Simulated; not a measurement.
# Bi2Fe2S6, PBE: a self-consistent calculation at fixed positions

Program: an electronic-structure code (development build), plane waves with its own PAW datasets. The cell is a known structure type with other elements put in, then strained and with its atoms displaced. It was generated, and needn't be a real material.

## Input

Lengths are in Å, energies in eV and positions fractional. Keys for the starting density, mixing and convergence are left out.

```yaml
crystal:
  lattice:
    - [3.289176, 5.706795, -0.006162]
    - [-3.309097, 5.718296, -0.008244]
    - [0.008363, -3.815244, 5.45106]
  atoms:
    - { symbol: Bi, position: [0.982615, 0.003969, 0.987439] }
    - { symbol: Bi, position: [0.434544, 0.532127, 0.497721] }
    - { symbol: Fe, position: [0.221541, 0.228432, 0.645561], spin: 4.0 }
    - { symbol: Fe, position: [0.666831, 0.765065, 0.155655], spin: -4.0 }
    - { symbol: S, position: [0.425622, 0.517761, 0.898414] }
    - { symbol: S, position: [0.917243, 0.423367, 0.847434] }
    - { symbol: S, position: [0.552396, 0.970074, 0.907486] }
    - { symbol: S, position: [0.412641, 0.026048, 0.331416] }
    - { symbol: S, position: [0.008172, 0.841576, 0.30807] }
    - { symbol: S, position: [0.883532, 0.468577, 0.333276] }
kpoints:
  mp_grid: { grid: [4, 4, 4], shift: [0.5, 0.5, 0.0] }
magnetization:
  spin_polarized: true
scf:
  occupations: { method: fermi_dirac }
hamiltonian:
  pseudopotentials: { kind: paw }
  xc: pbe
total_charge: 1
basis:
  ecutwfc: 420
```

## Result

- Free energy: -39176.1521 eV per cell, -3917.6152 eV per atom (its zero depends on the PAW datasets)
- Energy extrapolated to zero smearing: -39176.0458 eV per cell
- Valence electrons: 97
- k-points at the start of the run: 32
- Spin: collinear
- Total spin moment of the cell: about 2.0 μB

Electrons near each atom are the smooth valence density's integral over a sphere (radii in Å: Bi 1.40, Fe 1.40, S 1.32). The spheres may overlap, only waves up to 11 Å⁻¹ are summed, and the values aren't ionic charges. The spin moments are the program's own, from other spheres that don't overlap.

| Atom | Electrons | Spin moment, μB |
|---|---|---|
| Bi 1 | 12.60 | 0.00 |
| Bi 2 | 12.55 | 0.01 |
| Fe 3 | 15.23 | 3.12 |
| Fe 4 | 16.35 | -1.34 |
| S 5 | 5.29 | 0.04 |
| S 6 | 5.14 | 0.05 |
| S 7 | 5.29 | 0.02 |
| S 8 | 5.48 | 0.00 |
| S 9 | 5.33 | 0.01 |
| S 10 | 5.22 | 0.01 |

Long-wave Fourier components of the smooth valence density, as its integral over the cell times exp(-iG·r), in electrons:

| h k l | d, Å | Re | Im |
|---|---|---|---|
| 0 0 1 | 5.446 | 3.36 | -3.08 |
| 0 1 0 | 5.398 | 1.82 | 3.62 |
| 1 1 -1 | 5.397 | 2.70 | -3.59 |
| 1 0 0 | 5.385 | -3.97 | -2.81 |
| 0 1 -1 | 4.691 | -6.38 | 16.9 |
| 1 0 -1 | 4.679 | -9.11 | 17.3 |
| 1 1 0 | 4.676 | -10.1 | -9.74 |
| 1 1 -2 | 3.327 | 31.1 | -11.6 |
| 0 1 1 | 3.322 | 36.1 | 8.59 |
| 1 0 1 | 3.320 | 24.8 | 21.5 |
| 1 2 -1 | 3.303 | 34.3 | -6.02 |
| 1 -1 0 | 3.299 | 30.6 | 10.4 |
| 2 1 -1 | 3.293 | 31.0 | 6.35 |
| 0 1 -2 | 2.840 | -0.13 | 2.19 |

This state isn't known to be the ground state.
